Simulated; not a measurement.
# Zr2Ti2As2, ωPBEh: a self-consistent calculation at fixed positions

Program: an electronic-structure code (development build), plane waves with its own PAW datasets. The cell is strained, with displaced atoms. It was generated, and needn't be a real material.

## Input

Lengths are in Å, energies in eV and positions fractional. Keys for the starting density, mixing and convergence are left out.

```yaml
crystal:
  lattice:
    - [-0.081204, 3.856544, -0.107662]
    - [3.828374, -0.081204, -0.042621]
    - [1.956753, 2.097753, -7.489387]
  atoms:
    - { symbol: Zr, position: [0.337812, 0.340532, 0.345396] }
    - { symbol: Zr, position: [0.675914, 0.77325, 0.59355] }
    - { symbol: Ti, position: [0.490306, 0.033223, 0.989576] }
    - { symbol: Ti, position: [0.905121, 0.572024, 0.965072] }
    - { symbol: As, position: [0.191038, 0.091468, 0.70896] }
    - { symbol: As, position: [0.822246, 0.911873, 0.268358] }
kpoints:
  mp_grid: { grid: [3, 3, 2], shift: [0, 0, 0] }
magnetization:
  spin_polarized: false
scf:
  occupations: { method: fermi_dirac }
hamiltonian:
  pseudopotentials: { kind: paw }
  xc: wpbeh
basis:
  ecutwfc: 420
```

## Result

The hybrid ran on the mesh above. Its free energy and density were then corrected to a 5×5×3 mesh, by adding the change that a PBE run showed between the two meshes.

- Free energy: -23086.6697 eV per cell, -3847.7783 eV per atom (its zero depends on the PAW datasets)
- Valence electrons: 78
- k-points at the start of the run: 10
- Spin: not polarised

Electrons near each atom are the smooth valence density's integral over a sphere (radii in Å: Zr 1.40, Ti 1.40, As 1.40). The spheres may overlap, only waves up to 11 Å⁻¹ are summed, and the values aren't ionic charges.

| Atom | Electrons |
|---|---|
| Zr 1 | 10.15 |
| Zr 2 | 10.29 |
| Ti 3 | 10.99 |
| Ti 4 | 11.07 |
| As 5 | 14.57 |
| As 6 | 14.56 |

Long-wave Fourier components of the smooth valence density, as its integral over the cell times exp(-iG·r), in electrons:

| h k l | d, Å | Re | Im |
|---|---|---|---|
| 0 0 1 | 7.404 | 1.73 | -0.12 |
| 1 0 1 | 3.778 | 12.3 | 5.14 |
| 0 1 1 | 3.725 | 0.51 | 2.62 |
| 0 0 2 | 3.702 | -4.62 | 1.76 |
| 0 1 0 | 3.682 | 17.0 | 2.86 |
| 1 0 0 | 3.675 | 0.36 | 4.20 |
| 1 0 2 | 3.123 | -8.12 | 7.17 |
| 0 1 2 | 3.059 | -8.19 | -2.80 |
| 0 1 -1 | 2.989 | -4.05 | -1.42 |
| 1 0 -1 | 2.955 | -9.16 | 2.25 |
| 1 -1 0 | 2.774 | 15.7 | -5.00 |
| 1 1 1 | 2.656 | 15.9 | -3.47 |
| 1 -1 1 | 2.618 | -8.34 | -12.2 |
| 1 -1 -1 | 2.578 | -27.6 | -5.17 |

This state isn't known to be the ground state.
